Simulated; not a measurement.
# Zn2SrRu2, PBEsol: a self-consistent calculation at fixed positions

Program: an electronic-structure code (development build), plane waves with its own PAW datasets. The cell is a known structure type with other elements put in, at an estimated volume. It was generated, and needn't be a real material.

## Input

Lengths are in Å, energies in eV and positions fractional. Keys for the starting density, mixing and convergence are left out.

```yaml
crystal:
  lattice:
    - [0.0, 3.921328, 0.0]
    - [3.921328, 0.0, 0.0]
    - [1.960664, 1.960664, -5.413338]
  atoms:
    - { symbol: Zn, position: [0.375, 0.375, 0.25] }
    - { symbol: Zn, position: [0.625, 0.625, 0.75] }
    - { symbol: Sr, position: [0.0, 0.0, 0.0] }
    - { symbol: Ru, position: [0.75, 0.25, 0.5] }
    - { symbol: Ru, position: [0.25, 0.75, 0.5] }
kpoints:
  mp_grid: { grid: [5, 5, 4], shift: [0.5, 0.5, 0.5] }
magnetization:
  spin_polarized: false
scf:
  occupations: { method: fermi_dirac }
  lower_state_search: "off"
hamiltonian:
  pseudopotentials: { kind: paw }
  xc: pbesol
basis:
  ecutwfc: 420
```

## Result

- Free energy: -21685.4813 eV per cell, -4337.0963 eV per atom (its zero depends on the PAW datasets)
- Energy extrapolated to zero smearing: -21685.3949 eV per cell
- Valence electrons: 66
- k-points at the start of the run: 30
- Spin: not polarised

Electrons near each atom are the smooth valence density's integral over a sphere (radii in Å: Zn 1.40, Sr 1.40, Ru 1.40). The spheres may overlap, only waves up to 11 Å⁻¹ are summed, and the values aren't ionic charges.

| Atom | Electrons |
|---|---|
| Zn 1 | 12.00 |
| Zn 2 | 12.00 |
| Sr 3 | 8.18 |
| Ru 4 | 15.35 |
| Ru 5 | 15.35 |

Long-wave Fourier components of the smooth valence density, as its integral over the cell times exp(-iG·r), in electrons:

| h k l | d, Å | Re | Im |
|---|---|---|---|
| 0 0 1 | 5.413 | -19.6 | 0.00 |
| 0 1 0 | 3.687 | -7.43 | 0.00 |
| 0 1 1 | 3.687 | -7.43 | 0.00 |
| 1 0 0 | 3.687 | -7.43 | 0.00 |
| 1 0 1 | 3.687 | -7.43 | 0.00 |
| 1 1 1 | 2.773 | 2.40 | 0.00 |
| 1 -1 0 | 2.773 | 2.40 | 0.00 |
| 0 0 2 | 2.707 | 5.43 | 0.00 |
| 0 1 2 | 2.655 | 15.0 | 0.00 |
| 0 1 -1 | 2.655 | 15.0 | 0.00 |
| 1 0 2 | 2.655 | 15.0 | 0.00 |
| 1 0 -1 | 2.655 | 15.0 | 0.00 |
| 1 1 0 | 2.468 | 19.2 | 0.00 |
| 1 1 2 | 2.468 | 19.2 | 0.00 |

This state isn't known to be the ground state.
